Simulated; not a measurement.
# NaBeH3Hf3, PBE: a self-consistent calculation at fixed positions

Program: an electronic-structure code (development build), plane waves with its own PAW datasets. The cell is a stack of two films. It was generated, and needn't be a real material.

## Input

Lengths are in Å, energies in eV and positions fractional. Keys for the starting density, mixing and convergence are left out.

```yaml
crystal:
  lattice:
    - [3.199237, -0.000162, 0.020265]
    - [-0.521698, 3.200806, 0.034071]
    - [0.071479, 0.135622, 11.411547]
  atoms:
    - { symbol: Na, position: [0.749922, 0.146232, 0.073512] }
    - { symbol: Be, position: [0.249199, 0.635291, 0.218939] }
    - { symbol: H, position: [0.334047, 0.123401, 0.235239] }
    - { symbol: H, position: [0.31878, 0.666058, 0.092255] }
    - { symbol: H, position: [0.817082, 0.627584, 0.240778] }
    - { symbol: Hf, position: [0.285679, 0.854624, 0.429913] }
    - { symbol: Hf, position: [0.745296, 0.315871, 0.638418] }
    - { symbol: Hf, position: [0.322194, 0.874345, 0.876726] }
kpoints:
  mp_grid: { grid: [6, 6, 2], shift: [0.5, 0.0, 0.0] }
magnetization:
  spin_polarized: false
scf:
  occupations: { method: methfessel_paxton, width: 0.0829 }
  lower_state_search: "off"
hamiltonian:
  pseudopotentials: { kind: paw }
  xc: pbe
basis:
  ecutwfc: 420
```

## Result

- Free energy: -48787.6953 eV per cell, -6098.4619 eV per atom (its zero depends on the PAW datasets)
- Energy extrapolated to zero smearing: -48787.6955 eV per cell
- Valence electrons: 92
- k-points at the start of the run: 36
- Spin: not polarised

Electrons near each atom are the smooth valence density's integral over a sphere (radii in Å: Na 1.40, Be 1.31, H 0.66, Hf 1.40). The spheres may overlap, only waves up to 11 Å⁻¹ are summed, and the values aren't ionic charges.

| Atom | Electrons |
|---|---|
| Na 1 | 8.59 |
| Be 2 | 2.44 |
| H 3 | 0.68 |
| H 4 | 0.71 |
| H 5 | 0.70 |
| Hf 6 | 23.86 |
| Hf 7 | 23.79 |
| Hf 8 | 23.81 |

Long-wave Fourier components of the smooth valence density, as its integral over the cell times exp(-iG·r), in electrons:

| h k l | d, Å | Re | Im |
|---|---|---|---|
| 0 0 1 | 11.409 | -11.9 | 17.9 |
| 0 0 2 | 5.704 | 13.3 | 9.84 |
| 0 0 3 | 3.803 | -1.30 | -0.18 |
| 0 1 0 | 3.200 | 19.7 | 6.30 |
| 1 0 0 | 3.157 | -12.6 | -10.1 |
| 0 1 1 | 3.100 | 15.0 | -0.03 |
| 0 1 -1 | 3.062 | -1.05 | 5.04 |
| 1 0 1 | 3.056 | -9.49 | -5.59 |
| 1 0 -1 | 3.030 | 5.68 | 2.22 |
| 0 0 4 | 2.852 | -36.2 | 16.7 |
| 0 1 2 | 2.819 | -29.9 | 31.1 |
| 1 0 2 | 2.781 | 45.1 | -18.4 |
| 0 1 -2 | 2.763 | 49.8 | -15.2 |
| 1 0 -2 | 2.744 | -49.6 | 0.06 |

This state isn't known to be the ground state.
